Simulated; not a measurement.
# B8Ni6Sc2, a composed functional: a self-consistent calculation at fixed positions

Program: an electronic-structure code (development build), plane waves with its own PAW datasets. The cell is a known structure type with other elements put in, at an estimated volume. It was generated, and needn't be a real material.

## Input

Lengths are in Å, energies in eV and positions fractional. Keys for the starting density, mixing and convergence are left out.

```yaml
crystal:
  lattice:
    - [2.807863, 0.0, 0.0]
    - [1.403931, -5.613727, 0.0]
    - [0.0, 0.0, -9.344949]
  atoms:
    - { symbol: B, position: [0.646, 0.708, 0.75] }
    - { symbol: B, position: [0.354, 0.292, 0.25] }
    - { symbol: Ni, position: [0.2014, 0.5972, 0.3918] }
    - { symbol: Ni, position: [0.7986, 0.4028, 0.8918] }
    - { symbol: Ni, position: [0.7986, 0.4028, 0.6082] }
    - { symbol: Ni, position: [0.2014, 0.5972, 0.1082] }
    - { symbol: B, position: [0.368, 0.264, 0.75] }
    - { symbol: B, position: [0.632, 0.736, 0.25] }
    - { symbol: Sc, position: [0.5, 0.0, 0.0] }
    - { symbol: Sc, position: [0.5, 0.0, 0.5] }
    - { symbol: B, position: [0.153, 0.694, 0.892] }
    - { symbol: B, position: [0.847, 0.306, 0.392] }
    - { symbol: B, position: [0.847, 0.306, 0.108] }
    - { symbol: B, position: [0.153, 0.694, 0.608] }
    - { symbol: Ni, position: [0.0106, 0.9788, 0.75] }
    - { symbol: Ni, position: [0.9894, 0.0212, 0.25] }
kpoints:
  mp_grid: { grid: [7, 3, 2], shift: [0.0, 0.0, 0.5] }
magnetization:
  spin_polarized: false
scf:
  occupations: { method: fermi_dirac }
  lower_state_search: "off"
hamiltonian:
  pseudopotentials: { kind: paw }
  xc: { exchange: r2scan, correlation: pbesol }
basis:
  ecutwfc: 500
```

## Result

- Free energy: -40647.1830 eV per cell, -2540.4489 eV per atom (its zero depends on the PAW datasets)
- Energy extrapolated to zero smearing: -40647.0482 eV per cell
- Valence electrons: 154
- k-points at the start of the run: 11
- Spin: not polarised

Electrons near each atom are the smooth valence density's integral over a sphere (radii in Å: B 1.15, Ni 1.38, Sc 1.40). The spheres may overlap, only waves up to 11 Å⁻¹ are summed, and the values aren't ionic charges.

| Atom | Electrons |
|---|---|
| B 1 | 3.18 |
| B 2 | 3.18 |
| Ni 3 | 18.34 |
| Ni 4 | 18.34 |
| Ni 5 | 18.34 |
| Ni 6 | 18.34 |
| B 7 | 2.94 |
| B 8 | 2.94 |
| Sc 9 | 9.88 |
| Sc 10 | 9.88 |
| B 11 | 3.07 |
| B 12 | 3.07 |
| B 13 | 3.07 |
| B 14 | 3.07 |
| Ni 15 | 18.55 |
| Ni 16 | 18.55 |

Long-wave Fourier components of the smooth valence density, as its integral over the cell times exp(-iG·r), in electrons:

| h k l | d, Å | Re | Im |
|---|---|---|---|
| 0 1 0 | 5.614 | -7.99 | 0.00 |
| 0 1 1 | 4.812 | 13.8 | 0.00 |
| 0 1 -1 | 4.812 | -13.8 | 0.00 |
| 0 0 2 | 4.673 | -8.23 | 0.00 |
| 0 1 2 | 3.591 | -24.0 | 0.00 |
| 0 1 -2 | 3.591 | -24.0 | 0.00 |
| 0 2 0 | 2.807 | 47.0 | 0.00 |
| 1 0 0 | 2.724 | 29.8 | 0.00 |
| 1 1 0 | 2.724 | 29.8 | 0.00 |
| 0 1 3 | 2.724 | 26.0 | 0.00 |
| 0 1 -3 | 2.724 | -26.0 | 0.00 |
| 0 2 1 | 2.688 | -34.7 | 0.00 |
| 0 2 -1 | 2.688 | 34.7 | 0.00 |
| 1 0 1 | 2.615 | -26.7 | 0.00 |

This state isn't known to be the ground state.
